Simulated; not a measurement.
# Ba4Si4N8, r2SCAN: a self-consistent calculation at fixed positions

Program: an electronic-structure code (development build), plane waves with its own PAW datasets. The cell is strained, with displaced atoms. It was generated, and needn't be a real material.

## Input

Lengths are in Å, energies in eV and positions fractional. Keys for the starting density, mixing and convergence are left out.

```yaml
crystal:
  lattice:
    - [5.568449, 0.020389, -0.022488]
    - [2.763561, -5.793983, -0.014018]
    - [0.030435, -0.003704, -7.634675]
  atoms:
    - { symbol: Ba, position: [0.311667, 0.310747, 0.928204] }
    - { symbol: Ba, position: [0.18723, 0.673492, 0.405079] }
    - { symbol: Ba, position: [0.692417, 0.68134, 0.05731] }
    - { symbol: Ba, position: [0.832264, 0.332143, 0.546281] }
    - { symbol: Si, position: [0.050266, 0.889196, 0.834207] }
    - { symbol: Si, position: [0.456543, 0.104274, 0.340244] }
    - { symbol: Si, position: [0.939979, 0.078274, 0.161892] }
    - { symbol: Si, position: [0.562503, 0.904684, 0.642883] }
    - { symbol: "N", position: [0.416966, 0.195835, 0.600861] }
    - { symbol: "N", position: [0.104053, 0.803056, 0.094293] }
    - { symbol: "N", position: [0.628068, 0.767374, 0.411689] }
    - { symbol: "N", position: [0.926931, 0.178053, 0.893018] }
    - { symbol: "N", position: [0.330213, 0.819644, 0.754116] }
    - { symbol: "N", position: [0.168463, 0.154694, 0.256466] }
    - { symbol: "N", position: [0.616704, 0.218193, 0.240354] }
    - { symbol: "N", position: [0.831328, 0.820777, 0.74927] }
kpoints:
  mp_grid: { grid: [4, 3, 3], shift: [0.5, 0.0, 0.5] }
magnetization:
  spin_polarized: false
scf:
  occupations: { method: fermi_dirac, width: 0.0118 }
  lower_state_search: "off"
hamiltonian:
  pseudopotentials: { kind: paw }
  xc: r2scan
basis:
  ecutwfc: 500
```

## Result

- Free energy: -29509.6972 eV per cell, -1844.3561 eV per atom (its zero depends on the PAW datasets)
- Energy extrapolated to zero smearing: -29509.6972 eV per cell
- Valence electrons: 96
- k-points at the start of the run: 18
- Spin: not polarised

Electrons near each atom are the smooth valence density's integral over a sphere (radii in Å: Ba 1.40, Si 1.40, N 1.02). The spheres may overlap, only waves up to 11 Å⁻¹ are summed, and the values aren't ionic charges.

| Atom | Electrons |
|---|---|
| Ba 1 | 7.43 |
| Ba 2 | 7.45 |
| Ba 3 | 7.42 |
| Ba 4 | 7.43 |
| Si 5 | 6.28 |
| Si 6 | 5.62 |
| Si 7 | 5.37 |
| Si 8 | 5.74 |
| N 9 | 5.02 |
| N 10 | 5.09 |
| N 11 | 4.91 |
| N 12 | 4.98 |
| N 13 | 5.24 |
| N 14 | 5.25 |
| N 15 | 5.29 |
| N 16 | 5.39 |

Long-wave Fourier components of the smooth valence density, as the integral over the cell of the density times exp(-iG·r), in electrons:

| h k l | d, Å | Re | Im |
|---|---|---|---|
| 0 0 1 | 7.635 | -0.01 | -0.94 |
| 0 1 0 | 5.804 | 9.55 | 0.78 |
| 1 0 0 | 5.035 | 0.42 | -0.60 |
| 1 1 0 | 5.006 | -0.94 | 0.01 |
| 0 1 1 | 4.623 | 0.24 | 2.57 |
| 0 1 -1 | 4.618 | 3.25 | -1.17 |
| 1 0 1 | 4.216 | 6.39 | -1.08 |
| 1 1 1 | 4.201 | 3.41 | -0.71 |
| 1 0 -1 | 4.190 | 7.87 | -2.21 |
| 1 1 -1 | 4.172 | 2.37 | 2.79 |
| 0 0 2 | 3.817 | -0.97 | 2.36 |
| 0 1 2 | 3.191 | -10.7 | -1.22 |
| 1 -1 0 | 3.188 | 2.64 | -3.28 |
| 0 1 -2 | 3.188 | -10.4 | 1.05 |

This state isn't known to be the ground state.
